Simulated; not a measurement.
# Pt5Ce, r2SCAN: a self-consistent calculation at fixed positions

Program: an electronic-structure code (development build), plane waves with its own PAW datasets. The cell is strained, with displaced atoms. It was generated, and needn't be a real material.

## Input

Lengths are in Å, energies in eV and positions fractional. Keys for the starting density, mixing and convergence are left out.

```yaml
crystal:
  lattice:
    - [5.365079, 0.061966, -0.027169]
    - [-2.628875, 4.666762, 0.010421]
    - [-0.022175, -0.002981, 4.302889]
  atoms:
    - { symbol: Pt, position: [0.532348, 0.052136, 0.554893] }
    - { symbol: Pt, position: [0.484207, 0.537366, 0.476148] }
    - { symbol: Pt, position: [0.009942, 0.516238, 0.51427] }
    - { symbol: Ce, position: [0.007984, 0.993334, 0.009093] }
    - { symbol: Pt, position: [0.310364, 0.675796, 0.02245] }
    - { symbol: Pt, position: [0.632353, 0.321232, 0.000272] }
kpoints:
  mp_grid: { grid: [4, 4, 4], shift: [0.5, 0.5, 0.0] }
magnetization:
  spin_polarized: false
scf:
  occupations: { method: fermi_dirac }
  lower_state_search: standard
hamiltonian:
  pseudopotentials: { kind: paw }
  xc: r2scan
basis:
  ecutwfc: 500
```

## Result

- Free energy: -69276.6041 eV per cell, -11546.1007 eV per atom (its zero depends on the PAW datasets)
- Energy extrapolated to zero smearing: -69276.4683 eV per cell
- Valence electrons: 102
- k-points at the start of the run: 32
- Spin: not polarised

Electrons near each atom are the smooth valence density's integral over a sphere (radii in Å: Pt 1.40, Ce 1.40). The spheres may overlap, only waves up to 11 Å⁻¹ are summed, and the values aren't ionic charges.

| Atom | Electrons |
|---|---|
| Pt 1 | 17.36 |
| Pt 2 | 17.30 |
| Pt 3 | 17.26 |
| Ce 4 | 9.24 |
| Pt 5 | 17.33 |
| Pt 6 | 17.34 |

Long-wave Fourier components of the smooth valence density, as its integral over the cell times exp(-iG·r), in electrons:

| h k l | d, Å | Re | Im |
|---|---|---|---|
| 1 0 0 | 4.705 | -21.6 | -2.56 |
| 0 1 0 | 4.697 | -19.9 | 0.42 |
| 1 -1 0 | 4.613 | -22.4 | -0.95 |
| 0 0 1 | 4.303 | -5.77 | 1.48 |
| 1 0 -1 | 3.190 | 5.86 | -1.96 |
| 0 1 -1 | 3.175 | 4.05 | -5.07 |
| 0 1 1 | 3.171 | 9.98 | 4.45 |
| 1 0 1 | 3.160 | 1.03 | -3.41 |
| 1 -1 -1 | 3.159 | 2.21 | 1.13 |
| 1 -1 1 | 3.134 | 6.58 | -10.1 |
| 1 1 0 | 2.732 | 14.4 | 9.02 |
| 2 -1 0 | 2.682 | 12.7 | 1.52 |
| 1 -2 0 | 2.678 | 15.1 | -5.51 |
| 2 0 0 | 2.352 | 19.5 | -5.47 |

This state isn't known to be the ground state.
